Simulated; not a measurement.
# IrY, r2SCAN +U: a self-consistent calculation at fixed positions

Program: an electronic-structure code (development build), plane waves with its own PAW datasets. The cell is a known structure type with other elements put in, then strained and with its atoms displaced. It was generated, and needn't be a real material.

## Input

Lengths are in Å, energies in eV and positions fractional. Keys for the starting density, mixing and convergence are left out.

```yaml
crystal:
  lattice:
    - [3.554984, -0.060781, -0.034769]
    - [-0.060781, 3.653615, 0.075981]
    - [-0.034769, 0.075981, 3.571058]
  atoms:
    - { symbol: Ir, position: [0.008039, 0.024473, 0.030631] }
    - { symbol: "Y", position: [0.500957, 0.495297, 0.490374] }
kpoints:
  mp_grid: { grid: [5, 5, 5], shift: [0.5, 0.0, 0.5] }
magnetization:
  spin_polarized: false
scf:
  occupations: { method: gaussian, width: 0.133 }
  lower_state_search: "off"
hamiltonian:
  pseudopotentials: { kind: paw }
  xc: r2scan
  hubbard:
    projectors: all-electron-ortho-atomic
    sites: [{ species: Ir, l: d, u_eff: 2.19 }]
basis:
  ecutwfc: 500
```

## Result

- Free energy: -15808.1686 eV per cell, -7904.0843 eV per atom (its zero depends on the PAW datasets)
- Energy extrapolated to zero smearing: -15808.1548 eV per cell
- Valence electrons: 28
- k-points at the start of the run: 63
- Spin: not polarised

Electrons near each atom are the smooth valence density's integral over a sphere (radii in Å: Ir 1.40, Y 1.40). The spheres may overlap, only waves up to 11 Å⁻¹ are summed, and the values aren't ionic charges.

| Atom | Electrons |
|---|---|
| Ir 1 | 15.85 |
| Y 2 | 8.79 |

Eigenvalues of the Hubbard occupation matrices (for one spin):

- Ir 1 5d: 0.72 0.74 0.89 0.89 0.90

Long-wave Fourier components of the smooth valence density, as the integral over the cell of the density times exp(-iG·r), in electrons:

| h k l | d, Å | Re | Im |
|---|---|---|---|
| 0 1 0 | 3.650 | 5.38 | -2.03 |
| 0 0 1 | 3.568 | 5.22 | -2.65 |
| 1 0 0 | 3.553 | 5.41 | -0.56 |
| 0 1 1 | 2.606 | 12.4 | -2.52 |
| 1 -1 0 | 2.589 | 12.7 | 0.72 |
| 1 0 -1 | 2.541 | 12.4 | 0.90 |
| 1 1 0 | 2.505 | 12.0 | -1.56 |
| 0 1 -1 | 2.500 | 12.2 | 0.19 |
| 1 0 1 | 2.495 | 11.9 | -1.74 |
| 1 -1 -1 | 2.140 | 2.81 | 2.16 |
| 1 1 1 | 2.065 | 2.44 | -2.55 |
| 1 -1 1 | 2.054 | 2.85 | -0.61 |
| 1 1 -1 | 2.035 | 2.84 | 0.04 |
| 0 2 0 | 1.825 | 6.76 | -1.29 |

This state isn't known to be the ground state.
